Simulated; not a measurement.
# CrF6KNa, r2SCAN: a self-consistent calculation at fixed positions

Program: an electronic-structure code (development build), plane waves with its own PAW datasets. The cell is a crystal's, with a point defect. It was generated, and needn't be a real material.

## Input

Lengths are in Å, energies in eV and positions fractional. Keys for the starting density, mixing and convergence are left out.

```yaml
crystal:
  lattice:
    - [0.038114, 4.218317, 4.218337]
    - [4.182471, 0.102415, 4.154036]
    - [4.255586, 4.227131, 0.0293]
  atoms:
    - { symbol: Cr, position: [0.984382, 0.98941, 0.999058] }
    - { symbol: F, position: [0.798342, 0.229886, 0.228133] }
    - { symbol: F, position: [0.182525, 0.794173, 0.211173] }
    - { symbol: F, position: [0.204335, 0.758978, 0.766708] }
    - { symbol: F, position: [0.751325, 0.184018, 0.8271] }
    - { symbol: F, position: [0.193706, 0.267635, 0.79862] }
    - { symbol: F, position: [0.728933, 0.772209, 0.242464] }
    - { symbol: K, position: [0.791924, 0.742753, 0.695284] }
    - { symbol: Na, position: [0.465824, 0.570253, 0.517846] }
kpoints:
  mp_grid: { grid: [4, 4, 4], shift: [0.0, 0.5, 0.5] }
magnetization:
  spin_polarized: false
scf:
  occupations: { method: fermi_dirac }
  lower_state_search: "off"
hamiltonian:
  pseudopotentials: { kind: paw }
  xc: r2scan
basis:
  ecutwfc: 500
```

## Result

- Free energy: -11278.2454 eV per cell, -1253.1384 eV per atom (its zero depends on the PAW datasets)
- Energy extrapolated to zero smearing: -11278.0945 eV per cell
- Valence electrons: 74
- k-points at the start of the run: 32
- Spin: not polarised

Electrons near each atom are the smooth valence density's integral over a sphere (radii in Å: Cr 1.40, F 0.96, K 1.40, Na 1.40). The spheres may overlap, only waves up to 11 Å⁻¹ are summed, and the values aren't ionic charges.

| Atom | Electrons |
|---|---|
| Cr 1 | 14.85 |
| F 2 | 6.68 |
| F 3 | 6.76 |
| F 4 | 6.75 |
| F 5 | 6.76 |
| F 6 | 6.68 |
| F 7 | 6.73 |
| K 8 | 7.83 |
| Na 9 | 8.84 |

Long-wave Fourier components of the smooth valence density, as its integral over the cell times exp(-iG·r), in electrons:

| h k l | d, Å | Re | Im |
|---|---|---|---|
| 1 1 1 | 4.893 | 5.97 | -1.92 |
| 0 0 1 | 4.847 | 9.75 | 6.46 |
| 1 0 0 | 4.834 | 13.4 | 6.91 |
| 0 1 0 | 4.735 | 9.66 | 11.0 |
| 0 1 1 | 4.199 | 23.2 | -9.98 |
| 1 1 0 | 4.171 | 23.2 | 3.70 |
| 1 0 1 | 4.170 | 26.3 | 1.97 |
| 1 1 2 | 2.999 | 10.1 | -1.51 |
| 2 1 1 | 2.983 | 10.7 | -4.76 |
| 1 0 -1 | 2.972 | 9.68 | -0.04 |
| 1 2 1 | 2.946 | 7.04 | 1.32 |
| 1 -1 0 | 2.920 | 9.87 | 5.88 |
| 0 1 -1 | 2.916 | 12.0 | -4.42 |
| 2 1 2 | 2.548 | -9.73 | 5.92 |

This state isn't known to be the ground state.
